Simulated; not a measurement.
# As6V8, r2SCAN: a self-consistent calculation at fixed positions

Program: an electronic-structure code (development build), plane waves with its own PAW datasets. The cell is strained, with displaced atoms. It was generated, and needn't be a real material.

## Input

Lengths are in Å, energies in eV and positions fractional. Keys for the starting density, mixing and convergence are left out.

```yaml
crystal:
  lattice:
    - [-0.013463, 3.476133, 0.016586]
    - [6.857921, -1.765297, -0.125135]
    - [1.837023, -0.051049, -9.354631]
  atoms:
    - { symbol: As, position: [0.098364, 0.13876, 0.735604] }
    - { symbol: As, position: [0.958127, 0.868717, 0.258618] }
    - { symbol: V, position: [0.039302, 0.974705, 0.001387] }
    - { symbol: As, position: [0.827149, 0.643888, 0.659447] }
    - { symbol: As, position: [0.206557, 0.349946, 0.355436] }
    - { symbol: V, position: [0.004965, 0.007618, 0.48628] }
    - { symbol: V, position: [0.441353, 0.886133, 0.731002] }
    - { symbol: V, position: [0.57326, 0.120258, 0.280958] }
    - { symbol: V, position: [0.279313, 0.486431, 0.80178] }
    - { symbol: V, position: [0.759406, 0.54076, 0.175777] }
    - { symbol: As, position: [0.370406, 0.728486, 0.991684] }
    - { symbol: As, position: [0.627104, 0.28382, 0.009727] }
    - { symbol: V, position: [0.674122, 0.297175, 0.546037] }
    - { symbol: V, position: [0.370336, 0.699484, 0.454635] }
kpoints:
  mp_grid: { grid: [5, 3, 2], shift: [0.5, 0.5, 0.5] }
magnetization:
  spin_polarized: false
scf:
  occupations: { method: methfessel_paxton, width: 0.012 }
  lower_state_search: "off"
hamiltonian:
  pseudopotentials: { kind: paw }
  xc: r2scan
basis:
  ecutwfc: 500
```

## Result

- Free energy: -52529.6165 eV per cell, -3752.1155 eV per atom (its zero depends on the PAW datasets)
- Energy extrapolated to zero smearing: -52529.6164 eV per cell
- Valence electrons: 194
- k-points at the start of the run: 15
- Spin: not polarised

Electrons near each atom are the smooth valence density's integral over a sphere (radii in Å: As 1.40, V 1.40). The spheres may overlap, only waves up to 11 Å⁻¹ are summed, and the values aren't ionic charges.

| Atom | Electrons |
|---|---|
| As 1 | 14.49 |
| As 2 | 14.55 |
| V 3 | 12.30 |
| As 4 | 14.66 |
| As 5 | 14.61 |
| V 6 | 12.45 |
| V 7 | 12.38 |
| V 8 | 12.43 |
| V 9 | 12.34 |
| V 10 | 12.16 |
| As 11 | 14.44 |
| As 12 | 14.15 |
| V 13 | 12.22 |
| V 14 | 12.09 |

Long-wave Fourier components of the smooth valence density, as the integral over the cell of the density times exp(-iG·r), in electrons:

| h k l | d, Å | Re | Im |
|---|---|---|---|
| 0 0 1 | 9.322 | -7.95 | 0.30 |
| 0 1 0 | 6.700 | 7.53 | 2.28 |
| 0 1 1 | 6.077 | -5.79 | 2.89 |
| 0 1 -1 | 4.970 | 2.82 | 7.96 |
| 0 0 2 | 4.661 | -4.13 | 0.65 |
| 0 1 2 | 4.268 | 8.70 | 2.92 |
| 0 1 -2 | 3.498 | -8.96 | -4.30 |
| 0 2 1 | 3.386 | 16.0 | 5.28 |
| 1 -1 0 | 3.369 | 11.5 | -6.56 |
| 1 0 0 | 3.360 | 1.89 | -4.58 |
| 0 2 0 | 3.350 | -7.59 | 0.14 |
| 1 -1 -1 | 3.233 | 5.20 | -5.60 |
| 1 0 1 | 3.206 | 4.06 | -3.29 |
| 1 0 -1 | 3.118 | -20.9 | 1.38 |

This state isn't known to be the ground state.
